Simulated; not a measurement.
# Sc6RhTe2, r2SCAN: a self-consistent calculation at fixed positions

Program: an electronic-structure code (development build), plane waves with its own PAW datasets. The cell matches entry 4344167 of the Crystallography Open Database, at 0.971 times its volume per atom.

## Input

Lengths are in Å, energies in eV and positions fractional. Keys for the starting density, mixing and convergence are left out.

```yaml
crystal:
  lattice:
    - [3.820687, 6.61762, 0.0]
    - [-3.820687, 6.61762, 0.0]
    - [0.0, 0.0, 3.799796]
  atoms:
    - { symbol: Sc, position: [0.242, 0.758, 0.0] }
    - { symbol: Sc, position: [0.758, 0.0, 0.0] }
    - { symbol: Sc, position: [0.0, 0.242, 0.0] }
    - { symbol: Sc, position: [0.6068, 0.3932, 0.5] }
    - { symbol: Sc, position: [0.3932, 0.0, 0.5] }
    - { symbol: Sc, position: [0.0, 0.6068, 0.5] }
    - { symbol: Rh, position: [0.0, 0.0, 0.5] }
    - { symbol: Te, position: [0.3333, 0.3334, 0.0] }
    - { symbol: Te, position: [0.6667, 0.6666, 0.0] }
kpoints:
  mp_grid: { grid: [3, 3, 5], shift: [0.0, 0.0, 0.5] }
magnetization:
  spin_polarized: false
scf:
  occupations: { method: fermi_dirac, width: 0.0246 }
  lower_state_search: "off"
hamiltonian:
  pseudopotentials: { kind: paw }
  xc: r2scan
basis:
  ecutwfc: 500
```

## Result

- Free energy: -33256.3548 eV per cell, -3695.1505 eV per atom (its zero depends on the PAW datasets)
- Energy extrapolated to zero smearing: -33256.3441 eV per cell
- Valence electrons: 115
- k-points at the start of the run: 12
- Spin: not polarised

Electrons near each atom are the smooth valence density's integral over a sphere (radii in Å: Sc 1.40, Rh 1.40, Te 1.40). The spheres may overlap, only waves up to 11 Å⁻¹ are summed, and the values aren't ionic charges.

| Atom | Electrons |
|---|---|
| Sc 1 | 9.63 |
| Sc 2 | 9.63 |
| Sc 3 | 9.63 |
| Sc 4 | 9.50 |
| Sc 5 | 9.50 |
| Sc 6 | 9.50 |
| Rh 7 | 16.47 |
| Te 8 | 14.33 |
| Te 9 | 14.33 |

Long-wave Fourier components of the smooth valence density, as its integral over the cell times exp(-iG·r), in electrons:

| h k l | d, Å | Re | Im |
|---|---|---|---|
| 0 1 0 | 6.618 | 6.53 | 0.00 |
| 1 0 0 | 6.618 | 6.55 | 0.00 |
| 1 1 0 | 6.618 | 6.55 | 0.00 |
| 1 2 0 | 3.821 | 18.3 | -2.43 |
| 1 -1 0 | 3.821 | 18.3 | -2.43 |
| 2 1 0 | 3.821 | 18.3 | 2.43 |
| 0 0 1 | 3.800 | 9.61 | 0.00 |
| 0 2 0 | 3.309 | 4.45 | 0.00 |
| 2 0 0 | 3.309 | 4.43 | 0.00 |
| 2 2 0 | 3.309 | 4.43 | 0.00 |
| 0 1 1 | 3.295 | -10.4 | 0.00 |
| 0 1 -1 | 3.295 | -10.4 | 0.00 |
| 1 0 1 | 3.295 | -10.4 | 0.00 |
| 1 0 -1 | 3.295 | -10.4 | 0.00 |

This state isn't known to be the ground state.
